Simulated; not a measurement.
# Ta2Hf4, r2SCAN: a self-consistent calculation at fixed positions

Program: an electronic-structure code (development build), plane waves with its own PAW datasets. The cell is a known structure type with other elements put in, at an estimated volume. It was generated, and needn't be a real material.

## Input

Lengths are in Å, energies in eV and positions fractional. Keys for the starting density, mixing and convergence are left out.

```yaml
crystal:
  lattice:
    - [0.0, 3.859761, 3.859761]
    - [3.859761, 0.0, 3.859761]
    - [3.859761, 3.859761, 0.0]
  atoms:
    - { symbol: Ta, position: [0.0, 0.0, 0.0] }
    - { symbol: Ta, position: [0.25, 0.25, 0.25] }
    - { symbol: Hf, position: [0.625, 0.625, 0.625] }
    - { symbol: Hf, position: [0.125, 0.625, 0.625] }
    - { symbol: Hf, position: [0.625, 0.625, 0.125] }
    - { symbol: Hf, position: [0.625, 0.125, 0.625] }
kpoints:
  mp_grid: { grid: [4, 4, 4], shift: [0.0, 0.0, 0.0] }
magnetization:
  spin_polarized: false
scf:
  occupations: { method: gaussian, width: 0.0256 }
  lower_state_search: "off"
hamiltonian:
  pseudopotentials: { kind: paw }
  xc: r2scan
basis:
  ecutwfc: 500
```

## Result

- Free energy: -82817.1342 eV per cell, -13802.8557 eV per atom (its zero depends on the PAW datasets)
- Energy extrapolated to zero smearing: -82817.1312 eV per cell
- Valence electrons: 130
- k-points at the start of the run: 8
- Spin: not polarised

Electrons near each atom are the smooth valence density's integral over a sphere (radii in Å: Ta 1.40, Hf 1.40). The spheres may overlap, only waves up to 11 Å⁻¹ are summed, and the values aren't ionic charges.

| Atom | Electrons |
|---|---|
| Ta 1 | 10.95 |
| Ta 2 | 10.95 |
| Hf 3 | 24.51 |
| Hf 4 | 24.51 |
| Hf 5 | 24.51 |
| Hf 6 | 24.51 |

Long-wave Fourier components of the smooth valence density, as its integral over the cell times exp(-iG·r), in electrons:

| h k l | d, Å | Re | Im |
|---|---|---|---|
| 0 0 1 | 4.457 | -20.8 | 20.8 |
| 0 1 0 | 4.457 | -20.8 | 20.8 |
| 1 0 0 | 4.457 | -20.8 | 20.8 |
| 1 1 1 | 4.457 | -20.8 | -20.8 |
| 0 1 -1 | 2.729 | 11.5 | 0.00 |
| 1 0 -1 | 2.729 | 11.5 | 0.00 |
| 1 1 2 | 2.729 | 11.5 | 0.00 |
| 1 2 1 | 2.729 | 11.5 | 0.00 |
| 1 -1 0 | 2.729 | 11.5 | 0.00 |
| 2 1 1 | 2.729 | 11.5 | 0.00 |
| 0 1 2 | 2.328 | 24.6 | 24.6 |
| 0 2 1 | 2.328 | 24.6 | 24.6 |
| 1 0 2 | 2.328 | 24.6 | 24.6 |
| 1 1 -1 | 2.328 | 24.6 | -24.6 |

This state isn't known to be the ground state.
